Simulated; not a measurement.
# B2Cr4O6F2, revPBE: a self-consistent calculation at fixed positions

Program: an electronic-structure code (development build), plane waves with its own PAW datasets. The cell is disordered. It was generated, and needn't be a real material.

## Input

Lengths are in Å, energies in eV and positions fractional. Keys for the starting density, mixing and convergence are left out.

```yaml
crystal:
  lattice:
    - [5.257397, 0.662774, -0.438116]
    - [0.166978, 6.117823, 0.712082]
    - [0.492477, -0.744578, 5.677451]
  atoms:
    - { symbol: B, position: [0.061101, 0.326469, 0.392005] }
    - { symbol: B, position: [0.212889, 0.505718, 0.079944] }
    - { symbol: Cr, position: [0.653607, 0.266682, 0.150337] }
    - { symbol: Cr, position: [0.08698, 0.760663, 0.442411] }
    - { symbol: Cr, position: [0.744948, 0.14108, 0.6519] }
    - { symbol: Cr, position: [0.544389, 0.791392, 0.13706] }
    - { symbol: O, position: [0.508189, 0.515728, 0.816184] }
    - { symbol: O, position: [0.861565, 0.535915, 0.908132] }
    - { symbol: O, position: [0.523862, 0.808005, 0.683003] }
    - { symbol: O, position: [0.402522, 0.426366, 0.503582] }
    - { symbol: O, position: [0.724857, 0.541732, 0.461368] }
    - { symbol: O, position: [0.24416, 0.137667, 0.864243] }
    - { symbol: F, position: [0.118535, 0.040025, 0.148964] }
    - { symbol: F, position: [0.372795, 0.091404, 0.398594] }
kpoints:
  mp_grid: { grid: [4, 3, 3], shift: [0.0, 0.0, 0.0] }
magnetization:
  spin_polarized: false
scf:
  occupations: { method: methfessel_paxton, width: 0.0162 }
  lower_state_search: "off"
hamiltonian:
  pseudopotentials: { kind: paw }
  xc: revpbe
basis:
  ecutwfc: 420
```

## Result

- Free energy: -18832.0804 eV per cell, -1345.1486 eV per atom (its zero depends on the PAW datasets)
- Energy extrapolated to zero smearing: -18832.0805 eV per cell
- Valence electrons: 112
- k-points at the start of the run: 19
- Spin: not polarised

Electrons near each atom are the smooth valence density's integral over a sphere (radii in Å: B 1.15, Cr 1.40, O 0.95, F 0.96). The spheres may overlap, only waves up to 11 Å⁻¹ are summed, and the values aren't ionic charges.

| Atom | Electrons |
|---|---|
| B 1 | 2.08 |
| B 2 | 2.06 |
| Cr 3 | 12.66 |
| Cr 4 | 12.57 |
| Cr 5 | 12.56 |
| Cr 6 | 12.55 |
| O 7 | 5.28 |
| O 8 | 5.32 |
| O 9 | 5.27 |
| O 10 | 5.35 |
| O 11 | 5.33 |
| O 12 | 5.24 |
| F 13 | 6.58 |
| F 14 | 6.63 |

Long-wave Fourier components of the smooth valence density, as its integral over the cell times exp(-iG·r), in electrons:

| h k l | d, Å | Re | Im |
|---|---|---|---|
| 0 1 0 | 6.099 | 3.26 | -3.11 |
| 0 0 1 | 5.746 | -7.10 | -9.15 |
| 1 0 0 | 5.264 | -17.9 | 8.85 |
| 1 1 0 | 4.296 | 10.8 | -6.20 |
| 0 1 -1 | 4.205 | -4.38 | 0.14 |
| 0 1 1 | 4.161 | 3.15 | -8.28 |
| 1 0 -1 | 3.903 | 0.53 | 4.00 |
| 1 0 1 | 3.860 | -12.0 | 3.76 |
| 1 -1 0 | 3.733 | -5.14 | -10.8 |
| 1 1 -1 | 3.468 | -3.03 | -16.6 |
| 1 1 1 | 3.414 | -7.72 | -16.8 |
| 1 -1 -1 | 3.133 | 14.8 | 3.78 |
| 1 -1 1 | 3.128 | -5.81 | 8.76 |
| 0 2 0 | 3.050 | -10.1 | -10.9 |

This state isn't known to be the ground state.
